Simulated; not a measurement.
# OCH4, PBE: a self-consistent calculation at fixed positions

Program: an electronic-structure code (development build), plane waves with its own PAW datasets. The system is an isolated atom, molecule or cluster in a periodic box.

## Input

Lengths are in Å, energies in eV and positions fractional. Keys for the starting density, mixing and convergence are left out.

```yaml
crystal:
  lattice:
    - [11.386979, 0.0, 0.0]
    - [0.0, 11.951237, 0.0]
    - [0.0, 0.0, 11.274907]
  atoms:
    - { symbol: O, position: [0.584655029, 0.493663849, 0.553277255], spin: 0.5 }
    - { symbol: C, position: [0.480437866, 0.517454385, 0.486654243], spin: 0.5 }
    - { symbol: H, position: [0.575056434, 0.416090293, 0.578588703], spin: 0.0 }
    - { symbol: H, position: [0.493388175, 0.583909707, 0.421411297], spin: 0.0 }
    - { symbol: H, position: [0.449009252, 0.445785528, 0.439188946], spin: 0.0 }
    - { symbol: H, position: [0.415344971, 0.543038569, 0.546011], spin: 0.0 }
kpoints:
  mp_grid: { grid: [1, 1, 1], shift: [0.0, 0.0, 0.0] }
magnetization:
  spin_polarized: true
scf:
  occupations: { method: gaussian, width: 0.0178 }
hamiltonian:
  pseudopotentials: { kind: paw }
  xc: pbe
basis:
  ecutwfc: 420
total_charge: 1
```

## Result

- Free energy: -872.8992 eV per cell, -145.4832 eV per atom (its zero depends on the PAW datasets)
- Energy extrapolated to zero smearing: -872.8992 eV per cell
- Valence electrons: 13
- k-points at the start of the run: 1
- Spin: collinear
- Total spin moment of the cell: about 1.0 μB

Electrons near each atom are the smooth valence density's integral over a sphere (radii in Å: O 0.95, C 1.06, H 0.66). The spheres may overlap, only waves up to 11 Å⁻¹ are summed, and the values aren't ionic charges. The spin moments are the program's own, from other spheres that don't overlap.

| Atom | Electrons | Spin moment, μB |
|---|---|---|
| O 1 | 5.70 | 0.26 |
| C 2 | 4.75 | 0.02 |
| H 3 | 1.00 | 0.00 |
| H 4 | 0.84 | 0.02 |
| H 5 | 0.87 | 0.02 |
| H 6 | 0.86 | 0.07 |

Long-wave Fourier components of the smooth valence density, as its integral over the cell times exp(-iG·r), in electrons:

| h k l | d, Å | Re | Im |
|---|---|---|---|
| 0 1 0 | 11.951 | -12.4 | 0.23 |
| 1 0 0 | 11.387 | -11.6 | 2.08 |
| 0 0 1 | 11.275 | -12.1 | 1.41 |
| 1 1 0 | 8.244 | 11.4 | -2.31 |
| 1 -1 0 | 8.244 | 10.7 | -1.77 |
| 0 1 1 | 8.201 | 11.8 | -1.64 |
| 0 1 -1 | 8.201 | 11.2 | 1.18 |
| 1 0 1 | 8.012 | 9.63 | -2.96 |
| 1 0 -1 | 8.012 | 11.9 | -0.80 |
| 1 1 1 | 6.655 | -9.71 | 3.32 |
| 1 1 -1 | 6.655 | -11.4 | 0.88 |
| 1 -1 1 | 6.655 | -8.63 | 2.54 |
| 1 -1 -1 | 6.655 | -11.3 | 0.63 |
| 0 2 0 | 5.976 | 10.8 | -0.38 |

This state isn't known to be the ground state.
